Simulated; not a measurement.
# Cu2B2C8N8Ba2Co2Na2H6, r2SCAN: a self-consistent calculation at fixed positions

Program: an electronic-structure code (development build), plane waves with its own PAW datasets. The cell is a stack of two films. It was generated, and needn't be a real material.

## Input

Lengths are in Å, energies in eV and positions fractional. Keys for the starting density, mixing and convergence are left out.

```yaml
crystal:
  lattice:
    - [6.06345, -0.135903, 0.042927]
    - [-0.136056, 5.710944, -0.078475]
    - [0.122933, -0.22448, 16.53786]
  atoms:
    - { symbol: Cu, position: [0.369994, 0.850109, 0.028029] }
    - { symbol: Cu, position: [0.37125, 0.875733, 0.329953] }
    - { symbol: B, position: [0.882462, 0.374088, 0.179603] }
    - { symbol: B, position: [0.874854, 0.369163, 0.48738] }
    - { symbol: C, position: [0.029751, 0.523726, 0.123362] }
    - { symbol: C, position: [0.048597, 0.532433, 0.43024] }
    - { symbol: C, position: [0.038096, 0.180259, 0.229155] }
    - { symbol: C, position: [0.029106, 0.200512, 0.53337] }
    - { symbol: C, position: [0.716367, 0.528076, 0.22988] }
    - { symbol: C, position: [0.701511, 0.512002, 0.533098] }
    - { symbol: C, position: [0.705651, 0.184689, 0.123753] }
    - { symbol: C, position: [0.69589, 0.188611, 0.437169] }
    - { symbol: "N", position: [0.169832, 0.647363, 0.091671] }
    - { symbol: "N", position: [0.166488, 0.645743, 0.392492] }
    - { symbol: "N", position: [0.167753, 0.059884, 0.26577] }
    - { symbol: "N", position: [0.154568, 0.060387, 0.572822] }
    - { symbol: "N", position: [0.57248, 0.644585, 0.26666] }
    - { symbol: "N", position: [0.588667, 0.655312, 0.569015] }
    - { symbol: "N", position: [0.5784, 0.084599, 0.092167] }
    - { symbol: "N", position: [0.595699, 0.061307, 0.391296] }
    - { symbol: Ba, position: [0.000801, 0.927929, 0.676855] }
    - { symbol: Ba, position: [0.992459, 0.43488, 0.918009] }
    - { symbol: Co, position: [0.999819, 0.94118, 0.911817] }
    - { symbol: Co, position: [0.009035, 0.417143, 0.678565] }
    - { symbol: Na, position: [0.492057, 0.676351, 0.796564] }
    - { symbol: Na, position: [0.500103, 0.172211, 0.789803] }
    - { symbol: H, position: [0.714019, 0.922148, 0.849362] }
    - { symbol: H, position: [0.732328, 0.434537, 0.744346] }
    - { symbol: H, position: [0.508202, 0.926879, 0.688463] }
    - { symbol: H, position: [0.256142, 0.426631, 0.736708] }
    - { symbol: H, position: [0.268469, 0.919358, 0.848246] }
    - { symbol: H, position: [0.508045, 0.442973, 0.900956] }
kpoints:
  mp_grid: { grid: [3, 3, 1], shift: [0.0, 0.0, 0.5] }
magnetization:
  spin_polarized: false
scf:
  occupations: { method: fermi_dirac }
  lower_state_search: "off"
hamiltonian:
  pseudopotentials: { kind: paw }
  xc: r2scan
basis:
  ecutwfc: 500
```

## Result

- Free energy: -43916.3668 eV per cell, -1372.3865 eV per atom (its zero depends on the PAW datasets)
- Energy extrapolated to zero smearing: -43916.2068 eV per cell
- Valence electrons: 194
- k-points at the start of the run: 5
- Spin: not polarised

Electrons near each atom are the smooth valence density's integral over a sphere (radii in Å: Cu 1.40, B 1.15, C 1.06, N 1.02, Ba 1.40, Co 1.39, Na 1.40, H 0.66). The spheres may overlap, only waves up to 11 Å⁻¹ are summed, and the values aren't ionic charges.

| Atom | Electrons |
|---|---|
| Cu 1 | 18.33 |
| Cu 2 | 18.73 |
| B 3 | 3.62 |
| B 4 | 3.75 |
| C 5 | 4.64 |
| C 6 | 4.77 |
| C 7 | 4.32 |
| C 8 | 4.21 |
| C 9 | 4.37 |
| C 10 | 4.56 |
| C 11 | 5.00 |
| C 12 | 4.55 |
| N 13 | 5.22 |
| N 14 | 5.37 |
| N 15 | 5.11 |
| N 16 | 5.11 |
| N 17 | 5.04 |
| N 18 | 5.06 |
| N 19 | 5.54 |
| N 20 | 5.25 |
| Ba 21 | 7.59 |
| Ba 22 | 7.36 |
| Co 23 | 16.24 |
| Co 24 | 16.25 |
| Na 25 | 8.39 |
| Na 26 | 8.37 |
| H 27 | 0.60 |
| H 28 | 0.60 |
| H 29 | 0.60 |
| H 30 | 0.63 |
| H 31 | 0.60 |
| H 32 | 0.60 |

Long-wave Fourier components of the smooth valence density, as its integral over the cell times exp(-iG·r), in electrons:

| h k l | d, Å | Re | Im |
|---|---|---|---|
| 0 0 1 | 16.532 | 7.49 | 4.96 |
| 0 0 2 | 8.266 | -5.82 | 8.92 |
| 1 0 0 | 6.058 | 9.15 | -19.8 |
| 1 0 1 | 5.713 | -12.7 | 15.7 |
| 0 1 0 | 5.705 | 18.2 | 18.4 |
| 1 0 -1 | 5.663 | 6.07 | -32.2 |
| 0 0 3 | 5.511 | 24.7 | -2.38 |
| 0 1 -1 | 5.438 | 2.98 | 25.4 |
| 0 1 1 | 5.349 | 27.7 | 2.69 |
| 1 0 2 | 4.918 | 14.8 | -16.6 |
| 1 0 -2 | 4.855 | -0.45 | 12.5 |
| 0 1 -2 | 4.755 | 24.6 | -12.9 |
| 0 1 2 | 4.638 | -6.31 | 30.6 |
| 1 -1 0 | 4.252 | -44.3 | 4.98 |

This state isn't known to be the ground state.
